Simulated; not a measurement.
# Ir2Br4H2, r2SCAN with spin-orbit coupling: a self-consistent calculation at fixed positions

Program: an electronic-structure code (development build), plane waves with its own PAW datasets. The cell is a known structure type with other elements put in, then strained and with its atoms displaced. It was generated, and needn't be a real material.

## Input

Lengths are in Å, energies in eV and positions fractional. Keys for the starting density, mixing and convergence are left out.

```yaml
crystal:
  lattice:
    - [6.257537, 0.000298, 7.4e-05]
    - [0.000267, 5.604368, 0.000531]
    - [4.5e-05, 0.000356, 3.758842]
  atoms:
    - { symbol: Ir, position: [0.002871, 0.310017, 0.988859], spin: 1, spin_axis: [1.0, 5.0e-05, 1.0e-05] }
    - { symbol: Ir, position: [0.499818, 0.706742, 0.497689], spin: 1, spin_axis: [1.0, 5.0e-05, 1.0e-05] }
    - { symbol: Br, position: [0.334425, 0.504657, 0.025453] }
    - { symbol: Br, position: [0.876881, 0.503604, 0.4756] }
    - { symbol: Br, position: [0.650144, 0.987406, 0.99606] }
    - { symbol: Br, position: [0.149414, 0.993279, 0.479912] }
    - { symbol: H, position: [0.529166, 0.168188, 0.040131] }
    - { symbol: H, position: [0.0417, 0.807119, 0.497758] }
kpoints:
  mp_grid: { grid: [3, 3, 5], shift: [0.0, 0.0, 0.5] }
magnetization:
  noncollinear: true
  spin_orbit: true
scf:
  occupations: { method: fermi_dirac, width: 0.139 }
hamiltonian:
  pseudopotentials: { kind: paw_fr }
  xc: r2scan
basis:
  ecutwfc: 500
```

## Result

- Free energy: -35029.9417 eV per cell, -4378.7427 eV per atom (its zero depends on the PAW datasets)
- Energy extrapolated to zero smearing: -35029.8415 eV per cell
- Valence electrons: 64
- k-points at the start of the run: 45
- Spin: spinor wavefunctions
- Total spin moment of the cell: about (0.3, 0.0, 0.0) μB

Electrons near each atom are the smooth valence density's integral over a sphere (radii in Å: Ir 1.40, Br 1.40, H 0.66). The spheres may overlap, only waves up to 11 Å⁻¹ are summed, and the values aren't ionic charges. The spin moments are the program's own, under a smooth weight round each atom that overlaps its neighbours', so an atom can show some of a neighbour's spin and they needn't add up to the total.

| Atom | Electrons | Spin moment (x, y, z), μB |
|---|---|---|
| Ir 1 | 16.33 | -0.19, 0.01, 0.00 |
| Ir 2 | 16.10 | 0.38, 0.01, 0.00 |
| Br 3 | 6.58 | 0.03, 0.00, 0.00 |
| Br 4 | 6.63 | -0.01, 0.00, 0.00 |
| Br 5 | 6.52 | 0.03, 0.00, 0.00 |
| Br 6 | 6.54 | 0.01, 0.00, 0.00 |
| H 7 | 0.87 | 0.01, 0.00, 0.00 |
| H 8 | 0.93 | 0.00, 0.00, 0.00 |

Long-wave Fourier components of the smooth valence density, as its integral over the cell times exp(-iG·r), in electrons:

| h k l | d, Å | Re | Im |
|---|---|---|---|
| 1 0 0 | 6.258 | 1.18 | -1.27 |
| 0 1 0 | 5.604 | -8.66 | 1.47 |
| 1 1 0 | 4.175 | -2.14 | -22.2 |
| 1 -1 0 | 4.175 | -2.35 | 23.8 |
| 0 0 1 | 3.759 | -0.04 | -1.13 |
| 1 0 1 | 3.222 | 12.3 | 0.90 |
| 1 0 -1 | 3.222 | 13.1 | -0.44 |
| 2 0 0 | 3.129 | 18.7 | -0.96 |
| 0 1 1 | 3.122 | -0.22 | -20.4 |
| 0 1 -1 | 3.122 | -1.75 | -21.1 |
| 0 2 0 | 2.802 | -5.59 | 1.84 |
| 1 1 1 | 2.794 | -6.31 | 7.48 |
| 1 -1 -1 | 2.793 | -5.20 | 8.14 |
| 1 1 -1 | 2.793 | -7.09 | 8.27 |

This state isn't known to be the ground state.
